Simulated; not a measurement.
# B4Hg2Mo, BLYP: a self-consistent calculation at fixed positions

Program: an electronic-structure code (development build), plane waves with its own PAW datasets. The cell is a known structure type with other elements put in, at an estimated volume. It was generated, and needn't be a real material.

## Input

Lengths are in Å, energies in eV and positions fractional. Keys for the starting density, mixing and convergence are left out.

```yaml
crystal:
  lattice:
    - [0.0, 0.0, 3.361895]
    - [3.524131, 0.0, 0.0]
    - [1.762066, 7.154167, -1.680948]
  atoms:
    - { symbol: B, position: [0.944, 0.556, 0.888] }
    - { symbol: B, position: [0.056, 0.444, 0.112] }
    - { symbol: B, position: [0.375, 0.625, 0.75] }
    - { symbol: B, position: [0.625, 0.375, 0.25] }
    - { symbol: Hg, position: [0.18, 0.82, 0.36] }
    - { symbol: Hg, position: [0.82, 0.18, 0.64] }
    - { symbol: Mo, position: [0.5, 0.0, 0.0] }
kpoints:
  mp_grid: { grid: [6, 5, 3], shift: [0.0, 0.0, 0.5] }
magnetization:
  spin_polarized: false
scf:
  occupations: { method: fermi_dirac }
  lower_state_search: "off"
hamiltonian:
  pseudopotentials: { kind: paw }
  xc: blyp
basis:
  ecutwfc: 420
```

## Result

- Free energy: -33269.1478 eV per cell, -4752.7354 eV per atom (its zero depends on the PAW datasets)
- Energy extrapolated to zero smearing: -33269.0863 eV per cell
- Valence electrons: 66
- k-points at the start of the run: 46
- Spin: not polarised

Electrons near each atom are the smooth valence density's integral over a sphere (radii in Å: B 1.15, Hg 1.40, Mo 1.40). The spheres may overlap, only waves up to 11 Å⁻¹ are summed, and the values aren't ionic charges.

| Atom | Electrons |
|---|---|
| B 1 | 3.18 |
| B 2 | 3.18 |
| B 3 | 2.75 |
| B 4 | 2.75 |
| Hg 5 | 18.74 |
| Hg 6 | 18.74 |
| Mo 7 | 12.62 |

Long-wave Fourier components of the smooth valence density, as its integral over the cell times exp(-iG·r), in electrons:

| h k l | d, Å | Re | Im |
|---|---|---|---|
| 0 0 1 | 7.154 | -6.82 | 0.00 |
| 0 0 2 | 3.577 | 0.92 | 0.00 |
| 0 1 0 | 3.422 | 15.0 | 0.00 |
| 0 1 1 | 3.422 | 15.0 | 0.00 |
| 1 0 -1 | 3.273 | 3.73 | 0.00 |
| 1 0 0 | 3.273 | 3.73 | 0.00 |
| 0 1 2 | 2.834 | -15.3 | 0.00 |
| 0 1 -1 | 2.834 | -15.3 | 0.00 |
| 1 0 1 | 2.748 | -26.5 | 0.00 |
| 1 0 -2 | 2.748 | -26.5 | 0.00 |
| 1 -1 -1 | 2.433 | 14.2 | 0.00 |
| 1 1 0 | 2.433 | 14.2 | 0.00 |
| 0 0 3 | 2.385 | 22.2 | 0.00 |
| 1 1 1 | 2.303 | -18.9 | 0.00 |

This state isn't known to be the ground state.
